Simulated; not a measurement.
# Cu2Cr4Se8, r2SCAN: a self-consistent calculation at fixed positions

Program: an electronic-structure code (development build), plane waves with its own PAW datasets. The cell is a crystal's, with a point defect. It was generated, and needn't be a real material.

## Input

Lengths are in Å, energies in eV and positions fractional. Keys for the starting density, mixing and convergence are left out.

```yaml
crystal:
  lattice:
    - [-0.044894, 5.258566, 5.299973]
    - [5.213362, -0.062223, 5.317302]
    - [5.114873, 5.177406, 0.036266]
  atoms:
    - { symbol: Cu, position: [0.12367, 0.139085, 0.108535] }
    - { symbol: Cu, position: [0.862464, 0.871467, 0.881736] }
    - { symbol: Cr, position: [0.490209, 0.51161, 0.503333] }
    - { symbol: Cr, position: [0.005394, 0.500867, 0.491007] }
    - { symbol: Cr, position: [0.504848, 0.487544, 0.997345] }
    - { symbol: Se, position: [0.493756, 0.002564, 0.514426] }
    - { symbol: Se, position: [0.266143, 0.255708, 0.24113] }
    - { symbol: Cr, position: [0.288528, 0.731826, 0.733573] }
    - { symbol: Se, position: [0.27357, 0.247966, 0.720821] }
    - { symbol: Se, position: [0.750603, 0.273845, 0.741619] }
    - { symbol: Se, position: [0.71322, 0.262077, 0.267974] }
    - { symbol: Se, position: [0.730066, 0.748001, 0.752887] }
    - { symbol: Se, position: [0.275592, 0.724269, 0.253496] }
    - { symbol: Se, position: [0.747535, 0.736024, 0.274377] }
kpoints:
  mp_grid: { grid: [3, 3, 3], shift: [0.0, 0.0, 0.5] }
magnetization:
  spin_polarized: false
scf:
  occupations: { method: fermi_dirac }
  lower_state_search: "off"
hamiltonian:
  pseudopotentials: { kind: paw }
  xc: r2scan
basis:
  ecutwfc: 500
```

## Result

- Free energy: -70614.4510 eV per cell, -5043.8894 eV per atom (its zero depends on the PAW datasets)
- Energy extrapolated to zero smearing: -70614.1640 eV per cell
- Valence electrons: 222
- k-points at the start of the run: 14
- Spin: not polarised

Electrons near each atom are the smooth valence density's integral over a sphere (radii in Å: Cu 1.40, Cr 1.40, Se 1.40). The spheres may overlap, only waves up to 11 Å⁻¹ are summed, and the values aren't ionic charges.

| Atom | Electrons |
|---|---|
| Cu 1 | 18.54 |
| Cu 2 | 18.58 |
| Cr 3 | 13.43 |
| Cr 4 | 13.18 |
| Cr 5 | 13.39 |
| Se 6 | 15.21 |
| Se 7 | 15.11 |
| Cr 8 | 13.17 |
| Se 9 | 15.21 |
| Se 10 | 15.11 |
| Se 11 | 15.13 |
| Se 12 | 15.11 |
| Se 13 | 15.11 |
| Se 14 | 15.12 |

Long-wave Fourier components of the smooth valence density, as its integral over the cell times exp(-iG·r), in electrons:

| h k l | d, Å | Re | Im |
|---|---|---|---|
| 0 1 0 | 6.122 | -8.38 | -3.03 |
| 1 0 0 | 6.094 | -16.8 | 1.92 |
| 1 1 1 | 6.024 | 7.60 | -2.46 |
| 0 0 1 | 5.968 | -7.61 | -0.15 |
| 1 1 0 | 5.290 | -6.58 | -0.54 |
| 1 0 1 | 5.248 | 1.12 | -0.76 |
| 0 1 1 | 5.185 | 0.84 | 1.88 |
| 1 -1 0 | 3.740 | 33.3 | 2.28 |
| 2 1 1 | 3.733 | -35.8 | 3.76 |
| 1 2 1 | 3.722 | -28.8 | -6.97 |
| 0 1 -1 | 3.719 | 28.9 | -5.53 |
| 1 0 -1 | 3.684 | 36.2 | 3.23 |
| 1 1 2 | 3.639 | -31.5 | 1.54 |
| 1 2 0 | 3.196 | -41.9 | -1.43 |

This state isn't known to be the ground state.
